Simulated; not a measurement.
# Cr2O4H2, a composed functional: a self-consistent calculation at fixed positions

Program: an electronic-structure code (development build), plane waves with its own PAW datasets. The cell is strained, with displaced atoms. It was generated, and needn't be a real material.

## Input

Lengths are in Å, energies in eV and positions fractional. Keys for the starting density, mixing and convergence are left out.

```yaml
crystal:
  lattice:
    - [4.91765, 0.031363, -0.047849]
    - [0.027718, 4.383254, 0.051474]
    - [-0.029096, 0.035417, 3.050454]
  atoms:
    - { symbol: Cr, position: [0.003679, 0.258492, 0.014691] }
    - { symbol: Cr, position: [0.49333, 0.75695, 0.508116] }
    - { symbol: O, position: [0.370209, 0.488618, 0.061503] }
    - { symbol: O, position: [0.876813, 0.533148, 0.495747] }
    - { symbol: O, position: [0.68318, 0.000249, 0.005171] }
    - { symbol: O, position: [0.167973, 0.004948, 0.484782] }
    - { symbol: H, position: [0.519164, 0.217005, 0.005547] }
    - { symbol: H, position: [0.025327, 0.811495, 0.504482] }
kpoints:
  mp_grid: { grid: [4, 4, 6], shift: [0.0, 0.0, 0.5] }
magnetization:
  spin_polarized: false
scf:
  occupations: { method: gaussian, width: 0.1925 }
  lower_state_search: "off"
hamiltonian:
  pseudopotentials: { kind: paw }
  xc: { exchange: { slater: 0.36, b88: 0.64 }, correlation: pbe }
basis:
  ecutwfc: 420
```

## Result

- Free energy: -8980.5740 eV per cell, -1122.5718 eV per atom (its zero depends on the PAW datasets)
- Energy extrapolated to zero smearing: -8980.4818 eV per cell
- Valence electrons: 54
- k-points at the start of the run: 48
- Spin: not polarised

Electrons near each atom are the smooth valence density's integral over a sphere (radii in Å: Cr 1.40, O 0.95, H 0.66). The spheres may overlap, only waves up to 11 Å⁻¹ are summed, and the values aren't ionic charges.

| Atom | Electrons |
|---|---|
| Cr 1 | 13.87 |
| Cr 2 | 13.86 |
| O 3 | 5.66 |
| O 4 | 5.64 |
| O 5 | 5.70 |
| O 6 | 5.81 |
| H 7 | 0.67 |
| H 8 | 0.82 |

Long-wave Fourier components of the smooth valence density, as the integral over the cell of the density times exp(-iG·r), in electrons:

| h k l | d, Å | Re | Im |
|---|---|---|---|
| 1 0 0 | 4.917 | 0.63 | -0.69 |
| 0 1 0 | 4.382 | 0.35 | 0.51 |
| 1 1 0 | 3.293 | -1.24 | -17.3 |
| 1 -1 0 | 3.250 | 0.15 | 17.9 |
| 0 0 1 | 3.049 | -0.36 | -2.81 |
| 1 0 -1 | 2.614 | 8.19 | 2.27 |
| 1 0 1 | 2.569 | 5.65 | 1.53 |
| 0 1 1 | 2.531 | -1.95 | -17.0 |
| 0 1 -1 | 2.476 | 0.64 | -18.9 |
| 2 0 0 | 2.458 | 12.2 | 1.56 |
| 1 -1 -1 | 2.258 | 0.35 | 12.2 |
| 1 1 1 | 2.243 | 1.60 | 9.78 |
| 1 1 -1 | 2.232 | 0.69 | 11.3 |
| 0 2 0 | 2.191 | -1.86 | 0.41 |

This state isn't known to be the ground state. Spin polarisation was switched off, and a magnetic state may lie much lower.
